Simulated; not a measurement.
# Re4Au4, r2SCAN with spin-orbit coupling: a self-consistent calculation at fixed positions

Program: an electronic-structure code (development build), plane waves with its own PAW datasets. The cell is a known structure type with other elements put in, then strained and with its atoms displaced. It was generated, and needn't be a real material.

## Input

Lengths are in Å, energies in eV and positions fractional. Keys for the starting density, mixing and convergence are left out.

```yaml
crystal:
  lattice:
    - [4.772537, 0.012108, -0.059252]
    - [0.012108, 4.685012, -0.154861]
    - [-0.059252, -0.154861, 4.949159]
  atoms:
    - { symbol: Re, position: [0.139228, 0.14563, 0.135587], spin: 2, spin_axis: [-0.01197, -0.03127, 0.99944] }
    - { symbol: Re, position: [0.35843, 0.854008, 0.644565], spin: 2, spin_axis: [-0.01197, -0.03127, 0.99944] }
    - { symbol: Re, position: [0.640648, 0.367459, 0.85918], spin: 2, spin_axis: [-0.01197, -0.03127, 0.99944] }
    - { symbol: Re, position: [0.845758, 0.641688, 0.350097], spin: 2, spin_axis: [-0.01197, -0.03127, 0.99944] }
    - { symbol: Au, position: [0.848553, 0.832183, 0.842883] }
    - { symbol: Au, position: [0.662567, 0.157723, 0.344951] }
    - { symbol: Au, position: [0.335469, 0.660247, 0.154381] }
    - { symbol: Au, position: [0.158625, 0.346769, 0.662917] }
kpoints:
  mp_grid: { grid: [4, 4, 4], shift: [0.0, 0.5, 0.0] }
magnetization:
  noncollinear: true
  spin_orbit: true
scf:
  occupations: { method: fermi_dirac }
hamiltonian:
  pseudopotentials: { kind: paw_fr }
  xc: r2scan
basis:
  ecutwfc: 500
```

## Result

- Free energy: -95968.4107 eV per cell, -11996.0513 eV per atom (its zero depends on the PAW datasets)
- Energy extrapolated to zero smearing: -95968.3182 eV per cell
- Valence electrons: 136
- k-points at the start of the run: 64
- Spin: spinor wavefunctions, with every site's spin moment under 0.01 μB

Electrons near each atom are the smooth valence density's integral over a sphere (radii in Å: Re 1.40, Au 1.40). The spheres may overlap, only waves up to 11 Å⁻¹ are summed, and the values aren't ionic charges.

| Atom | Electrons |
|---|---|
| Re 1 | 14.18 |
| Re 2 | 14.11 |
| Re 3 | 14.20 |
| Re 4 | 14.17 |
| Au 5 | 18.76 |
| Au 6 | 18.63 |
| Au 7 | 18.74 |
| Au 8 | 18.66 |

Long-wave Fourier components of the smooth valence density, as its integral over the cell times exp(-iG·r), in electrons:

| h k l | d, Å | Re | Im |
|---|---|---|---|
| 0 0 1 | 4.940 | 1.58 | 0.57 |
| 1 0 0 | 4.771 | 0.71 | 0.14 |
| 0 1 0 | 4.678 | -1.96 | 1.32 |
| 0 1 -1 | 3.511 | -0.34 | 6.93 |
| 1 0 -1 | 3.474 | -0.19 | -6.50 |
| 1 0 1 | 3.391 | 2.65 | 4.00 |
| 1 1 0 | 3.347 | 0.24 | 4.73 |
| 1 -1 0 | 3.334 | 0.28 | 4.95 |
| 0 1 1 | 3.293 | -1.21 | 4.78 |
| 1 1 -1 | 2.856 | 14.2 | 11.2 |
| 1 -1 1 | 2.801 | 15.6 | 10.5 |
| 1 -1 -1 | 2.727 | 13.9 | -12.2 |
| 1 1 1 | 2.693 | 13.1 | -11.5 |
| 0 0 2 | 2.470 | -20.7 | 0.08 |

This state isn't known to be the ground state.
